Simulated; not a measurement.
# Si2Mn2Tb, a composed functional: a self-consistent calculation at fixed positions

Program: an electronic-structure code (development build), plane waves with its own PAW datasets. The cell matches entry 1538710 of the Crystallography Open Database, at 0.991 times its volume per atom.

## Input

Lengths are in Å, energies in eV and positions fractional. Keys for the starting density, mixing and convergence are left out.

```yaml
crystal:
  lattice:
    - [-1.95902729, 1.95902729, 5.218091]
    - [1.95902729, -1.95902729, 5.218091]
    - [1.95902729, 1.95902729, -5.218091]
  atoms:
    - { symbol: Si, position: [0.375, 0.375, 0.0] }
    - { symbol: Si, position: [0.625, 0.625, 0.0] }
    - { symbol: Mn, position: [0.75, 0.25, 0.5] }
    - { symbol: Mn, position: [0.25, 0.75, 0.5] }
    - { symbol: Tb, position: [0.0, 0.0, 0.0] }
kpoints:
  mp_grid: { grid: [5, 5, 6], shift: [0.0, 0.0, 0.0] }
magnetization:
  spin_polarized: false
scf:
  occupations: { method: fermi_dirac, width: 0.0983 }
  lower_state_search: standard
hamiltonian:
  pseudopotentials: { kind: paw }
  xc: { exchange: r2scan, correlation: pbe }
basis:
  ecutwfc: 500
```

## Result

- Free energy: -19036.7144 eV per cell, -3807.3429 eV per atom (its zero depends on the PAW datasets)
- Energy extrapolated to zero smearing: -19036.5896 eV per cell
- Valence electrons: 57
- k-points at the start of the run: 48
- Spin: not polarised

Electrons near each atom are the smooth valence density's integral over a sphere (radii in Å: Si 1.40, Mn 1.40, Tb 1.40). The spheres may overlap, only waves up to 11 Å⁻¹ are summed, and the values aren't ionic charges.

| Atom | Electrons |
|---|---|
| Si 1 | 3.83 |
| Si 2 | 3.83 |
| Mn 3 | 14.86 |
| Mn 4 | 14.86 |
| Tb 5 | 16.77 |

Long-wave Fourier components of the smooth valence density, as its integral over the cell times exp(-iG·r), in electrons:

| h k l | d, Å | Re | Im |
|---|---|---|---|
| 1 1 -1 | 5.218 | -10.8 | 0.00 |
| 0 1 0 | 3.668 | 10.8 | 0.00 |
| 0 1 -1 | 3.668 | 10.8 | 0.00 |
| 1 0 0 | 3.668 | 10.8 | 0.00 |
| 1 0 -1 | 3.668 | 10.8 | 0.00 |
| 0 0 1 | 2.771 | -7.23 | 0.00 |
| 1 -1 0 | 2.771 | -7.22 | 0.00 |
| 2 2 -2 | 2.609 | 27.7 | 0.00 |
| 1 2 -2 | 2.601 | 11.2 | 0.00 |
| 1 2 -1 | 2.601 | 11.2 | 0.00 |
| 2 1 -2 | 2.601 | 11.2 | 0.00 |
| 2 1 -1 | 2.601 | 11.2 | 0.00 |
| 0 2 -1 | 2.447 | 27.6 | 0.00 |
| 1 1 0 | 2.447 | 27.6 | 0.00 |

This state isn't known to be the ground state.
